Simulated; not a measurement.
# Ba6Zn3N6, a composed functional: a self-consistent calculation at fixed positions

Program: an electronic-structure code (development build), plane waves with its own PAW datasets. The cell is a slab in vacuum. It was generated, and needn't be a real material.

## Input

Lengths are in Å, energies in eV and positions fractional. Keys for the starting density, mixing and convergence are left out.

```yaml
crystal:
  lattice:
    - [4.219827, 0.0, 0.0]
    - [2.311024, -9.341233, 0.0]
    - [0.0, 0.0, 17.838586]
  atoms:
    - { symbol: Ba, position: [0.204558, 0.576734, 0.132956] }
    - { symbol: Ba, position: [0.02987, 0.923402, 0.298062] }
    - { symbol: Ba, position: [0.830552, 0.259556, 0.466212] }
    - { symbol: Ba, position: [0.5177, 0.934683, 0.121794] }
    - { symbol: Ba, position: [0.354089, 0.269734, 0.286104] }
    - { symbol: Ba, position: [0.163272, 0.619161, 0.451635] }
    - { symbol: Zn, position: [0.867775, 0.262026, 0.126863] }
    - { symbol: Zn, position: [0.676086, 0.599585, 0.297024] }
    - { symbol: Zn, position: [0.492498, 0.932461, 0.458397] }
    - { symbol: "N", position: [0.105842, 0.784038, 0.031771] }
    - { symbol: "N", position: [0.939182, 0.120175, 0.196634] }
    - { symbol: "N", position: [0.745801, 0.45699, 0.363529] }
    - { symbol: "N", position: [0.795431, 0.402499, 0.057686] }
    - { symbol: "N", position: [0.62489, 0.737706, 0.22521] }
    - { symbol: "N", position: [0.435842, 0.078806, 0.388542] }
kpoints:
  mp_grid: { grid: [5, 2, 1], shift: [0.5, 0.5, 0.0] }
magnetization:
  spin_polarized: false
scf:
  occupations: { method: fermi_dirac }
  lower_state_search: "off"
hamiltonian:
  pseudopotentials: { kind: paw }
  xc:
    exchange: { pbe: { weight: 1.0, kappa: 0.594, mu: 0.1907 } }
    correlation: pbesol
basis:
  ecutwfc: 420
```

## Result

- Free energy: -47780.2636 eV per cell, -3185.3509 eV per atom (its zero depends on the PAW datasets)
- Energy extrapolated to zero smearing: -47779.9851 eV per cell
- Valence electrons: 126
- k-points at the start of the run: 5
- Spin: not polarised

Electrons near each atom are the smooth valence density's integral over a sphere (radii in Å: Ba 1.40, Zn 1.40, N 1.02). The spheres may overlap, only waves up to 11 Å⁻¹ are summed, and the values aren't ionic charges.

| Atom | Electrons |
|---|---|
| Ba 1 | 7.37 |
| Ba 2 | 7.41 |
| Ba 3 | 7.39 |
| Ba 4 | 7.38 |
| Ba 5 | 7.41 |
| Ba 6 | 7.33 |
| Zn 7 | 12.06 |
| Zn 8 | 12.13 |
| Zn 9 | 11.45 |
| N 10 | 4.31 |
| N 11 | 4.72 |
| N 12 | 4.74 |
| N 13 | 4.51 |
| N 14 | 4.70 |
| N 15 | 4.69 |

Long-wave Fourier components of the smooth valence density, as its integral over the cell times exp(-iG·r), in electrons:

| h k l | d, Å | Re | Im |
|---|---|---|---|
| 0 0 1 | 17.839 | -11.7 | -79.4 |
| 0 1 0 | 9.341 | 0.19 | 0.14 |
| 0 0 2 | 8.919 | -0.50 | 1.00 |
| 0 1 1 | 8.275 | -5.73 | 0.18 |
| 0 1 -1 | 8.275 | -4.26 | -3.23 |
| 0 1 2 | 6.451 | -1.41 | 0.34 |
| 0 1 -2 | 6.451 | 9.87 | -0.34 |
| 0 0 3 | 5.946 | -11.4 | -24.4 |
| 0 1 3 | 5.016 | -16.3 | 4.25 |
| 0 1 -3 | 5.016 | -3.93 | 8.93 |
| 0 2 0 | 4.671 | -0.95 | -0.12 |
| 0 2 1 | 4.518 | -16.9 | 5.22 |
| 0 2 -1 | 4.518 | -4.97 | 4.26 |
| 0 0 4 | 4.460 | -1.39 | 0.54 |

This state isn't known to be the ground state.
